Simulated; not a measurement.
# Al2LuOs2, PBE: a self-consistent calculation at fixed positions

Program: an electronic-structure code (development build), plane waves with its own PAW datasets. The cell is a known structure type with other elements put in, then strained and with its atoms displaced. It was generated, and needn't be a real material.

## Input

Lengths are in Å, energies in eV and positions fractional. Keys for the starting density, mixing and convergence are left out.

```yaml
crystal:
  lattice:
    - [3.758182, 0.046962, 0.017745]
    - [-1.838421, 3.506412, -0.10468]
    - [0.028218, -0.175915, 6.398378]
  atoms:
    - { symbol: Al, position: [0.422455, 0.703029, 0.634841] }
    - { symbol: Al, position: [0.71259, 0.352009, 0.280287] }
    - { symbol: Lu, position: [0.992348, 0.96468, 0.987313] }
    - { symbol: Os, position: [0.306912, 0.736294, 0.273767] }
    - { symbol: Os, position: [0.611065, 0.29671, 0.742016] }
kpoints:
  mp_grid: { grid: [5, 5, 3], shift: [0.0, 0.0, 0.5] }
magnetization:
  spin_polarized: false
scf:
  occupations: { method: fermi_dirac }
  lower_state_search: "off"
hamiltonian:
  pseudopotentials: { kind: paw }
  xc: pbe
basis:
  ecutwfc: 420
```

## Result

- Free energy: -38571.9742 eV per cell, -7714.3948 eV per atom (its zero depends on the PAW datasets)
- Energy extrapolated to zero smearing: -38571.9222 eV per cell
- Valence electrons: 63
- k-points at the start of the run: 38
- Spin: not polarised

Electrons near each atom are the smooth valence density's integral over a sphere (radii in Å: Al 1.40, Lu 1.40, Os 1.40). The spheres may overlap, only waves up to 11 Å⁻¹ are summed, and the values aren't ionic charges.

| Atom | Electrons |
|---|---|
| Al 1 | 3.19 |
| Al 2 | 3.36 |
| Lu 3 | 23.30 |
| Os 4 | 15.45 |
| Os 5 | 15.24 |

Long-wave Fourier components of the smooth valence density, as its integral over the cell times exp(-iG·r), in electrons:

| h k l | d, Å | Re | Im |
|---|---|---|---|
| 0 0 1 | 6.391 | 17.9 | 1.44 |
| 0 1 0 | 3.525 | 13.5 | 4.71 |
| 1 0 0 | 3.350 | 6.05 | -1.81 |
| 1 -1 0 | 3.283 | 4.28 | -7.91 |
| 0 0 2 | 3.196 | -2.17 | 4.29 |
| 0 1 -1 | 3.161 | 0.19 | 2.93 |
| 0 1 1 | 3.018 | 34.0 | 2.30 |
| 1 0 -1 | 2.988 | 31.9 | 4.66 |
| 1 -1 1 | 2.962 | 29.8 | 2.82 |
| 1 0 1 | 2.946 | 4.54 | -0.87 |
| 1 -1 -1 | 2.880 | 6.61 | -9.32 |
| 0 1 -2 | 2.435 | 20.2 | 0.97 |
| 1 0 -2 | 2.332 | 19.5 | 0.15 |
| 1 -1 2 | 2.330 | 21.4 | 1.70 |

This state isn't known to be the ground state.
